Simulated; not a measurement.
# SnI4, a composed functional: a self-consistent calculation at fixed positions

Program: an electronic-structure code (development build), plane waves with its own PAW datasets. The cell matches entry 1010043 of the Crystallography Open Database, at 0.972 times its volume per atom.

## Input

Lengths are in Å, energies in eV and positions fractional. Keys for the starting density, mixing and convergence are left out.

```yaml
crystal:
  lattice:
    - [6.06298, 0.0, 0.0]
    - [0.0, 6.06298, 0.0]
    - [0.0, 0.0, 6.06298]
  atoms:
    - { symbol: Sn, position: [0.0, 0.0, 0.0] }
    - { symbol: I, position: [0.25, 0.25, 0.25] }
    - { symbol: I, position: [0.75, 0.75, 0.25] }
    - { symbol: I, position: [0.25, 0.75, 0.75] }
    - { symbol: I, position: [0.75, 0.25, 0.75] }
kpoints:
  mp_grid: { grid: [2, 2, 2], shift: [0, 0, 0] }
magnetization:
  spin_polarized: false
scf:
  occupations: { method: fermi_dirac, width: 0.0538 }
hamiltonian:
  pseudopotentials: { kind: paw }
  xc:
    exchange: pbe
    correlation: pbe
    exx: { coeff: 0.237, omega: 0.176 }
basis:
  ecutwfc: 420
```

## Result

The hybrid ran on the mesh above. Its free energy and density were then corrected to a 3×3×3 mesh, by adding the change that a PBE run showed between the two meshes.

- Free energy: -36099.2013 eV per cell, -7219.8403 eV per atom (its zero depends on the PAW datasets)
- Valence electrons: 82
- k-points at the start of the run: 4
- Spin: not polarised

Electrons near each atom are the smooth valence density's integral over a sphere (radii in Å: Sn 1.40, I 1.40). The spheres may overlap, only waves up to 11 Å⁻¹ are summed, and the values aren't ionic charges.

| Atom | Electrons |
|---|---|
| Sn 1 | 12.29 |
| I 2 | 15.12 |
| I 3 | 15.12 |
| I 4 | 15.12 |
| I 5 | 15.12 |

Long-wave Fourier components of the smooth valence density, as its integral over the cell times exp(-iG·r), in electrons:

| h k l | d, Å | Re | Im |
|---|---|---|---|
| 0 0 1 | 6.063 | 11.8 | 0.00 |
| 0 1 0 | 6.063 | 11.8 | 0.00 |
| 1 0 0 | 6.063 | 11.8 | 0.00 |
| 0 1 1 | 4.287 | 9.97 | 0.00 |
| 0 1 -1 | 4.287 | 9.97 | 0.00 |
| 1 0 1 | 4.287 | 9.97 | 0.00 |
| 1 0 -1 | 4.287 | 9.97 | 0.00 |
| 1 1 0 | 4.287 | 9.97 | 0.00 |
| 1 -1 0 | 4.287 | 9.97 | 0.00 |
| 1 1 1 | 3.501 | 9.12 | 45.6 |
| 1 1 -1 | 3.501 | 9.12 | -45.6 |
| 1 -1 1 | 3.501 | 9.12 | -45.6 |
| 1 -1 -1 | 3.501 | 9.12 | 45.6 |
| 0 0 2 | 3.031 | -32.6 | 0.00 |

This state isn't known to be the ground state.
